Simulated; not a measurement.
# Ca2Au2Bi, r2SCAN: a self-consistent calculation at fixed positions

Program: an electronic-structure code (development build), plane waves with its own PAW datasets. The cell is a crystal's, with a point defect. It was generated, and needn't be a real material.

## Input

Lengths are in Å, energies in eV and positions fractional. Keys for the starting density, mixing and convergence are left out.

```yaml
crystal:
  lattice:
    - [-7.07197, 3.48461, 3.486347]
    - [3.399427, -0.092744, 3.305974]
    - [3.38783, 3.269446, -0.081147]
  atoms:
    - { symbol: Ca, position: [0.006272, 0.069785, 0.918971] }
    - { symbol: Ca, position: [0.494149, 0.393252, 0.532296] }
    - { symbol: Au, position: [0.114369, 0.369158, 0.369357] }
    - { symbol: Au, position: [0.604922, 0.857577, 0.888014] }
    - { symbol: Bi, position: [0.283491, 0.766868, 0.766654] }
kpoints:
  mp_grid: { grid: [3, 5, 5], shift: [0.5, 0.5, 0.5] }
magnetization:
  spin_polarized: false
scf:
  occupations: { method: fermi_dirac }
  lower_state_search: "off"
hamiltonian:
  pseudopotentials: { kind: paw }
  xc: r2scan
basis:
  ecutwfc: 500
```

## Result

- Free energy: -42382.7005 eV per cell, -8476.5401 eV per atom (its zero depends on the PAW datasets)
- Energy extrapolated to zero smearing: -42382.6536 eV per cell
- Valence electrons: 73
- k-points at the start of the run: 38
- Spin: not polarised

Electrons near each atom are the smooth valence density's integral over a sphere (radii in Å: Ca 1.40, Au 1.40, Bi 1.40). The spheres may overlap, only waves up to 11 Å⁻¹ are summed, and the values aren't ionic charges.

| Atom | Electrons |
|---|---|
| Ca 1 | 8.48 |
| Ca 2 | 8.57 |
| Au 3 | 17.95 |
| Au 4 | 18.00 |
| Bi 5 | 13.05 |

Long-wave Fourier components of the smooth valence density, as its integral over the cell times exp(-iG·r), in electrons:

| h k l | d, Å | Re | Im |
|---|---|---|---|
| 1 0 0 | 8.025 | -3.44 | -14.8 |
| 0 1 0 | 4.057 | 1.26 | 3.69 |
| 1 -1 -1 | 4.052 | -0.56 | 13.4 |
| 0 0 1 | 4.024 | 1.50 | 13.7 |
| 2 0 0 | 4.012 | 9.76 | -24.0 |
| 1 -1 0 | 3.938 | 0.89 | 28.3 |
| 1 0 -1 | 3.919 | -1.17 | 27.4 |
| 0 1 1 | 3.797 | 1.45 | 33.4 |
| 2 -1 -1 | 3.460 | -5.10 | -9.00 |
| 1 1 0 | 3.369 | -7.01 | -5.98 |
| 1 0 1 | 3.344 | -5.71 | -2.91 |
| 2 -1 0 | 3.174 | 3.69 | 12.9 |
| 2 0 -1 | 3.170 | 4.13 | 1.57 |
| 1 1 1 | 3.031 | 4.06 | 4.55 |

This state isn't known to be the ground state.
